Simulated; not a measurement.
# Rb3Au3Sb2, a composed functional: a self-consistent calculation at fixed positions

Program: an electronic-structure code (development build), plane waves with its own PAW datasets. The cell is strained, with displaced atoms. It was generated, and needn't be a real material.

## Input

Lengths are in Å, energies in eV and positions fractional. Keys for the starting density, mixing and convergence are left out.

```yaml
crystal:
  lattice:
    - [3.127348, 5.519187, -0.126395]
    - [-3.665599, 5.829946, -0.05363]
    - [-3.567834, 1.930265, 7.410537]
  atoms:
    - { symbol: Rb, position: [0.481655, 0.012857, 0.495512] }
    - { symbol: Rb, position: [0.07857, 0.837371, 0.247821] }
    - { symbol: Rb, position: [0.915898, 0.15412, 0.757785] }
    - { symbol: Au, position: [0.500553, 0.512945, 0.997119] }
    - { symbol: Au, position: [0.996242, 0.50315, 0.997525] }
    - { symbol: Au, position: [0.50432, 0.992007, 0.003058] }
    - { symbol: Sb, position: [0.230829, 0.514396, 0.735462] }
    - { symbol: Sb, position: [0.758557, 0.483754, 0.265733] }
kpoints:
  mp_grid: { grid: [4, 4, 3], shift: [0.0, 0.5, 0.5] }
magnetization:
  spin_polarized: false
scf:
  occupations: { method: fermi_dirac, width: 0.0529 }
  lower_state_search: "off"
hamiltonian:
  pseudopotentials: { kind: paw }
  xc: { exchange: r2scan, correlation: pbe }
basis:
  ecutwfc: 500
```

## Result

- Free energy: -62319.1077 eV per cell, -7789.8885 eV per atom (its zero depends on the PAW datasets)
- Energy extrapolated to zero smearing: -62319.1077 eV per cell
- Valence electrons: 114
- k-points at the start of the run: 24
- Spin: not polarised

Electrons near each atom are the smooth valence density's integral over a sphere (radii in Å: Rb 1.40, Au 1.40, Sb 1.40). The spheres may overlap, only waves up to 11 Å⁻¹ are summed, and the values aren't ionic charges.

| Atom | Electrons |
|---|---|
| Rb 1 | 7.45 |
| Rb 2 | 7.47 |
| Rb 3 | 7.47 |
| Au 4 | 17.82 |
| Au 5 | 17.79 |
| Au 6 | 17.74 |
| Sb 7 | 13.13 |
| Sb 8 | 13.16 |

Long-wave Fourier components of the smooth valence density, as its integral over the cell times exp(-iG·r), in electrons:

| h k l | d, Å | Re | Im |
|---|---|---|---|
| 0 0 1 | 7.400 | 42.8 | 0.05 |
| 0 1 1 | 5.855 | -11.6 | 2.11 |
| 1 1 0 | 5.523 | -11.0 | -1.51 |
| 1 0 0 | 5.368 | -9.00 | 0.38 |
| 0 1 0 | 5.313 | -27.2 | 1.96 |
| 1 0 -1 | 5.061 | -27.3 | 0.48 |
| 1 1 1 | 4.972 | -27.3 | -1.70 |
| 0 1 2 | 4.101 | 7.59 | 0.53 |
| 1 1 -1 | 4.028 | 7.93 | -1.25 |
| 1 0 1 | 3.867 | 7.17 | 2.38 |
| 0 0 2 | 3.700 | 15.4 | 1.21 |
| 0 1 -1 | 3.576 | -22.6 | 2.95 |
| 1 0 -2 | 3.538 | -24.4 | -0.38 |
| 1 1 2 | 3.437 | -22.5 | -1.28 |

This state isn't known to be the ground state.
